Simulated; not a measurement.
# Sr2S6As2, PBEsol: a self-consistent calculation at fixed positions

Program: an electronic-structure code (development build), plane waves with its own PAW datasets. The cell is a known structure type with other elements put in, at an estimated volume. It was generated, and needn't be a real material.

## Input

Lengths are in Å, energies in eV and positions fractional. Keys for the starting density, mixing and convergence are left out.

```yaml
crystal:
  lattice:
    - [6.754881, 0.0, 0.0]
    - [-3.37744, 5.849898, 0.0]
    - [0.0, 0.0, 5.667548]
  atoms:
    - { symbol: Sr, position: [0.3333, 0.6667, 0.75] }
    - { symbol: Sr, position: [0.6666, 0.3333, 0.25] }
    - { symbol: S, position: [0.1686, 0.3372, 0.25] }
    - { symbol: S, position: [0.8314, 0.1686, 0.75] }
    - { symbol: S, position: [0.6628, 0.8314, 0.25] }
    - { symbol: S, position: [0.8314, 0.6628, 0.75] }
    - { symbol: S, position: [0.1686, 0.8314, 0.25] }
    - { symbol: S, position: [0.3372, 0.1686, 0.75] }
    - { symbol: As, position: [0.0, 0.0, 0.0] }
    - { symbol: As, position: [0.0, 0.0, 0.5] }
kpoints:
  mp_grid: { grid: [3, 3, 3], shift: [0.0, 0.0, 0.0] }
magnetization:
  spin_polarized: false
scf:
  occupations: { method: fermi_dirac }
  lower_state_search: "off"
hamiltonian:
  pseudopotentials: { kind: paw }
  xc: pbesol
total_charge: -1
basis:
  ecutwfc: 420
```

## Result

- Free energy: -21920.0590 eV per cell, -2192.0059 eV per atom (its zero depends on the PAW datasets)
- Energy extrapolated to zero smearing: -21920.0365 eV per cell
- Valence electrons: 87
- k-points at the start of the run: 8
- Spin: not polarised

Electrons near each atom are the smooth valence density's integral over a sphere (radii in Å: Sr 1.40, S 1.32, As 1.40). The spheres may overlap, only waves up to 11 Å⁻¹ are summed, and the values aren't ionic charges.

| Atom | Electrons |
|---|---|
| Sr 1 | 7.93 |
| Sr 2 | 7.93 |
| S 3 | 5.37 |
| S 4 | 5.37 |
| S 5 | 5.37 |
| S 6 | 5.37 |
| S 7 | 5.37 |
| S 8 | 5.37 |
| As 9 | 14.28 |
| As 10 | 14.28 |

Long-wave Fourier components of the smooth valence density, as its integral over the cell times exp(-iG·r), in electrons:

| h k l | d, Å | Re | Im |
|---|---|---|---|
| 1 0 0 | 5.850 | 23.1 | 0.00 |
| 1 -1 0 | 5.850 | 23.1 | 0.00 |
| 0 1 0 | 5.850 | 23.1 | 0.00 |
| 1 0 1 | 4.071 | 3.69 | 0.00 |
| 1 0 -1 | 4.071 | -3.69 | 0.00 |
| 1 -1 1 | 4.071 | -3.69 | 0.00 |
| 1 -1 -1 | 4.071 | 3.69 | 0.00 |
| 0 1 1 | 4.071 | -3.69 | 0.00 |
| 0 1 -1 | 4.071 | 3.69 | 0.00 |
| 2 -1 0 | 3.377 | 25.1 | 0.01 |
| 1 1 0 | 3.377 | 25.1 | 0.00 |
| 1 -2 0 | 3.377 | 25.1 | 0.00 |
| 2 0 0 | 2.925 | 7.63 | 0.00 |
| 2 -2 0 | 2.925 | 7.63 | 0.00 |

This state isn't known to be the ground state.
